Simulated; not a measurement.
# Au5K, r2SCAN: a self-consistent calculation at fixed positions

Program: an electronic-structure code (development build), plane waves with its own PAW datasets. The cell is disordered. It was generated, and needn't be a real material.

## Input

Lengths are in Å, energies in eV and positions fractional. Keys for the starting density, mixing and convergence are left out.

```yaml
crystal:
  lattice:
    - [6.556985, 0.462548, 0.320177]
    - [-0.294753, 3.901995, -0.874972]
    - [-0.002982, 0.16785, 5.427362]
  atoms:
    - { symbol: Au, position: [0.464322, 0.857591, 0.238106] }
    - { symbol: Au, position: [0.423439, 0.264612, 0.902288] }
    - { symbol: Au, position: [0.76049, 0.400974, 0.257389] }
    - { symbol: Au, position: [0.260862, 0.684809, 0.637003] }
    - { symbol: Au, position: [0.05281, 0.944462, 0.29646] }
    - { symbol: K, position: [0.804025, 0.789947, 0.806431] }
kpoints:
  mp_grid: { grid: [3, 5, 4], shift: [0.5, 0.0, 0.5] }
magnetization:
  spin_polarized: false
scf:
  occupations: { method: cold, width: 0.0451 }
  lower_state_search: "off"
hamiltonian:
  pseudopotentials: { kind: paw }
  xc: r2scan
basis:
  ecutwfc: 500
```

## Result

- Free energy: -67359.5002 eV per cell, -11226.5834 eV per atom (its zero depends on the PAW datasets)
- Energy extrapolated to zero smearing: -67359.5002 eV per cell
- Valence electrons: 104
- k-points at the start of the run: 30
- Spin: not polarised

Electrons near each atom are the smooth valence density's integral over a sphere (radii in Å: Au 1.40, K 1.40). The spheres may overlap, only waves up to 11 Å⁻¹ are summed, and the values aren't ionic charges.

| Atom | Electrons |
|---|---|
| Au 1 | 17.90 |
| Au 2 | 17.86 |
| Au 3 | 17.84 |
| Au 4 | 17.84 |
| Au 5 | 17.81 |
| K 6 | 7.93 |

Long-wave Fourier components of the smooth valence density, as the integral over the cell of the density times exp(-iG·r), in electrons:

| h k l | d, Å | Re | Im |
|---|---|---|---|
| 1 0 0 | 6.573 | -13.1 | -10.0 |
| 0 0 1 | 5.327 | 0.97 | -19.5 |
| 1 0 1 | 4.240 | 1.87 | 0.23 |
| 1 0 -1 | 4.044 | -30.1 | 12.6 |
| 0 1 0 | 3.938 | 5.27 | 12.5 |
| 0 1 -1 | 3.495 | 0.37 | -4.18 |
| 1 -1 0 | 3.387 | -7.16 | -15.5 |
| 1 1 0 | 3.369 | 16.7 | -2.93 |
| 2 0 0 | 3.286 | -0.66 | 14.8 |
| 1 -1 1 | 3.135 | 4.08 | -0.28 |
| 1 1 -1 | 3.040 | 15.9 | 17.5 |
| 0 1 1 | 2.916 | 0.47 | -25.6 |
| 2 0 1 | 2.859 | 0.34 | -5.84 |
| 2 0 -1 | 2.739 | 18.6 | 24.4 |

This state isn't known to be the ground state.
